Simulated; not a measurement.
# Al4Tb2K2Ni, PBE: a self-consistent calculation at fixed positions

Program: an electronic-structure code (development build), plane waves with its own PAW datasets. The cell is a known structure type with other elements put in, then strained and with its atoms displaced. It was generated, and needn't be a real material.

## Input

Lengths are in Å, energies in eV and positions fractional. Keys for the starting density, mixing and convergence are left out.

```yaml
crystal:
  lattice:
    - [-0.053503, 4.442738, -0.000764]
    - [4.614187, -0.053503, -0.013382]
    - [2.311646, 2.196406, -10.860974]
  atoms:
    - { symbol: Al, position: [0.076619, 0.57387, 0.861854] }
    - { symbol: Al, position: [0.568387, 0.076183, 0.859455] }
    - { symbol: Al, position: [0.929992, 0.435363, 0.141154] }
    - { symbol: Al, position: [0.419668, 0.933191, 0.126917] }
    - { symbol: Tb, position: [0.183961, 0.174866, 0.626612] }
    - { symbol: Tb, position: [0.835668, 0.798093, 0.374599] }
    - { symbol: K, position: [0.343412, 0.356711, 0.318248] }
    - { symbol: K, position: [0.663477, 0.652314, 0.675658] }
    - { symbol: Ni, position: [0.998039, 0.990437, 0.996652] }
kpoints:
  mp_grid: { grid: [4, 4, 2], shift: [0.0, 0.0, 0.0] }
magnetization:
  spin_polarized: false
scf:
  occupations: { method: fermi_dirac }
  lower_state_search: "off"
hamiltonian:
  pseudopotentials: { kind: paw }
  xc: pbe
basis:
  ecutwfc: 420
```

## Result

- Free energy: -30939.2870 eV per cell, -3437.6986 eV per atom (its zero depends on the PAW datasets)
- Energy extrapolated to zero smearing: -30938.3828 eV per cell
- Valence electrons: 86
- k-points at the start of the run: 20
- Spin: not polarised

Electrons near each atom are the smooth valence density's integral over a sphere (radii in Å: Al 1.40, Tb 1.40, K 1.40, Ni 1.38). The spheres may overlap, only waves up to 11 Å⁻¹ are summed, and the values aren't ionic charges.

| Atom | Electrons |
|---|---|
| Al 1 | 1.85 |
| Al 2 | 1.91 |
| Al 3 | 1.86 |
| Al 4 | 1.90 |
| Tb 5 | 16.84 |
| Tb 6 | 16.84 |
| K 7 | 8.07 |
| K 8 | 8.07 |
| Ni 9 | 17.46 |

Long-wave Fourier components of the smooth valence density, as its integral over the cell times exp(-iG·r), in electrons:

| h k l | d, Å | Re | Im |
|---|---|---|---|
| 0 0 1 | 10.854 | -8.19 | 0.45 |
| 0 0 2 | 5.427 | 5.81 | 0.32 |
| 0 1 1 | 4.518 | 21.3 | 2.45 |
| 0 1 0 | 4.507 | 18.9 | 2.12 |
| 1 0 1 | 4.352 | 17.7 | -0.35 |
| 1 0 0 | 4.351 | 22.0 | -0.63 |
| 0 1 2 | 3.900 | 1.91 | -0.23 |
| 0 1 -1 | 3.880 | 1.81 | -2.26 |
| 1 0 2 | 3.786 | 2.51 | 2.58 |
| 1 0 -1 | 3.785 | 0.98 | 0.90 |
| 0 0 3 | 3.618 | 41.9 | 1.21 |
| 1 -1 0 | 3.238 | 46.1 | -4.30 |
| 0 1 3 | 3.171 | 31.8 | 3.10 |
| 1 1 1 | 3.163 | 45.8 | 1.47 |

This state isn't known to be the ground state.
